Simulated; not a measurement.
# Pt2Bi2, PBE: a self-consistent calculation at fixed positions

Program: an electronic-structure code (development build), plane waves with its own PAW datasets. The cell matches entry 9008911 of the Crystallography Open Database, at 0.983 times its volume per atom.

## Input

Lengths are in Å, energies in eV and positions fractional. Keys for the starting density, mixing and convergence are left out.

```yaml
crystal:
  lattice:
    - [4.289854, 0.0, 0.0]
    - [-2.144927, 3.715123, 0.0]
    - [0.0, 0.0, 5.458006]
  atoms:
    - { symbol: Pt, position: [0.0, 0.0, 0.0] }
    - { symbol: Pt, position: [0.0, 0.0, 0.5] }
    - { symbol: Bi, position: [0.33333, 0.66667, 0.25] }
    - { symbol: Bi, position: [0.66666, 0.33333, 0.75] }
kpoints:
  mp_grid: { grid: [5, 5, 4], shift: [0.0, 0.0, 0.0] }
magnetization:
  spin_polarized: false
scf:
  occupations: { method: fermi_dirac }
  lower_state_search: "off"
hamiltonian:
  pseudopotentials: { kind: paw }
  xc: pbe
basis:
  ecutwfc: 420
```

## Result

- Free energy: -49840.0197 eV per cell, -12460.0049 eV per atom (its zero depends on the PAW datasets)
- Energy extrapolated to zero smearing: -49839.9928 eV per cell
- Valence electrons: 66
- k-points at the start of the run: 15
- Spin: not polarised

Electrons near each atom are the smooth valence density's integral over a sphere (radii in Å: Pt 1.40, Bi 1.40). The spheres may overlap, only waves up to 11 Å⁻¹ are summed, and the values aren't ionic charges.

| Atom | Electrons |
|---|---|
| Pt 1 | 17.14 |
| Pt 2 | 17.14 |
| Bi 3 | 12.91 |
| Bi 4 | 12.91 |

Long-wave Fourier components of the smooth valence density, as its integral over the cell times exp(-iG·r), in electrons:

| h k l | d, Å | Re | Im |
|---|---|---|---|
| 0 1 0 | 3.715 | 16.1 | 0.00 |
| 1 0 0 | 3.715 | 16.1 | 0.00 |
| 1 -1 0 | 3.715 | 16.1 | 0.00 |
| 0 1 1 | 3.071 | 14.0 | 0.00 |
| 0 1 -1 | 3.071 | -14.0 | 0.00 |
| 1 0 1 | 3.071 | -14.0 | 0.00 |
| 1 0 -1 | 3.071 | 14.0 | 0.00 |
| 1 -1 1 | 3.071 | 14.0 | 0.00 |
| 1 -1 -1 | 3.071 | -14.0 | 0.00 |
| 0 0 2 | 2.729 | 5.72 | 0.00 |
| 0 1 2 | 2.199 | 20.1 | 0.00 |
| 0 1 -2 | 2.199 | 20.1 | 0.00 |
| 1 0 2 | 2.199 | 20.1 | 0.00 |
| 1 0 -2 | 2.199 | 20.1 | 0.00 |

This state isn't known to be the ground state.
